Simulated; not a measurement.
# Fe2O2S4Br2, r2SCAN: a self-consistent calculation at fixed positions

Program: an electronic-structure code (development build), plane waves with its own PAW datasets. The cell is a known structure type with other elements put in, then strained and with its atoms displaced. It was generated, and needn't be a real material.

## Input

Lengths are in Å, energies in eV and positions fractional. Keys for the starting density, mixing and convergence are left out.

```yaml
crystal:
  lattice:
    - [-0.000585, 3.517181, 0.000608]
    - [5.790446, -1.759553, -0.003461]
    - [0.157681, -0.001539, -8.751736]
  atoms:
    - { symbol: Fe, position: [0.985073, 0.015788, 0.503816], spin: 4.0 }
    - { symbol: O, position: [0.299047, 0.586706, 0.812197] }
    - { symbol: O, position: [0.695913, 0.41052, 0.184555] }
    - { symbol: S, position: [0.896949, 0.852899, 0.762726] }
    - { symbol: S, position: [0.08679, 0.142524, 0.246382] }
    - { symbol: Br, position: [0.372989, 0.726006, 0.425546] }
    - { symbol: Br, position: [0.666086, 0.268352, 0.566266] }
    - { symbol: S, position: [0.408178, 0.73375, 0.046156] }
    - { symbol: S, position: [0.670449, 0.285611, 0.955727] }
    - { symbol: Fe, position: [0.040173, 0.006057, 0.995709], spin: 4.0 }
kpoints:
  mp_grid: { grid: [5, 3, 2], shift: [0.5, 0.5, 0.5] }
magnetization:
  spin_polarized: true
scf:
  occupations: { method: fermi_dirac }
hamiltonian:
  pseudopotentials: { kind: paw }
  xc: r2scan
basis:
  ecutwfc: 500
```

## Result

- Free energy: -19310.0400 eV per cell, -1931.0040 eV per atom (its zero depends on the PAW datasets)
- Energy extrapolated to zero smearing: -19309.9632 eV per cell
- Valence electrons: 82
- k-points at the start of the run: 15
- Spin: collinear
- Total spin moment of the cell: about 3.0 μB

Electrons near each atom are the smooth valence density's integral over a sphere (radii in Å: Fe 1.40, O 0.95, S 1.32, Br 1.40). The spheres may overlap, only waves up to 11 Å⁻¹ are summed, and the values aren't ionic charges. The spin moments are the program's own, from other spheres that don't overlap.

| Atom | Electrons | Spin moment, μB |
|---|---|---|
| Fe 1 | 15.58 | 3.34 |
| O 2 | 5.26 | -1.07 |
| O 3 | 5.27 | -0.94 |
| S 4 | 5.14 | -0.35 |
| S 5 | 5.10 | -0.41 |
| Br 6 | 6.12 | 0.10 |
| Br 7 | 6.25 | 0.11 |
| S 8 | 5.06 | -0.13 |
| S 9 | 5.07 | -0.04 |
| Fe 10 | 15.75 | 2.50 |

Long-wave Fourier components of the smooth valence density, as its integral over the cell times exp(-iG·r), in electrons:

| h k l | d, Å | Re | Im |
|---|---|---|---|
| 0 0 1 | 8.752 | 4.08 | 0.44 |
| 0 1 0 | 5.789 | 21.9 | -1.85 |
| 0 1 1 | 4.870 | -8.52 | 1.61 |
| 0 1 -1 | 4.788 | 2.00 | 0.65 |
| 0 0 2 | 4.376 | 23.9 | 0.64 |
| 0 1 2 | 3.522 | 18.4 | -1.94 |
| 0 1 -2 | 3.460 | 30.7 | -2.04 |
| 1 -1 0 | 3.366 | 18.7 | 1.33 |
| 1 0 0 | 3.365 | 17.6 | -0.20 |
| 1 -1 -1 | 3.147 | 3.58 | -5.00 |
| 1 0 1 | 3.146 | 0.49 | -2.30 |
| 1 0 -1 | 3.135 | -2.80 | -4.64 |
| 1 -1 1 | 3.135 | -2.91 | -4.55 |
| 0 0 3 | 2.917 | -6.67 | 1.39 |

This state isn't known to be the ground state.
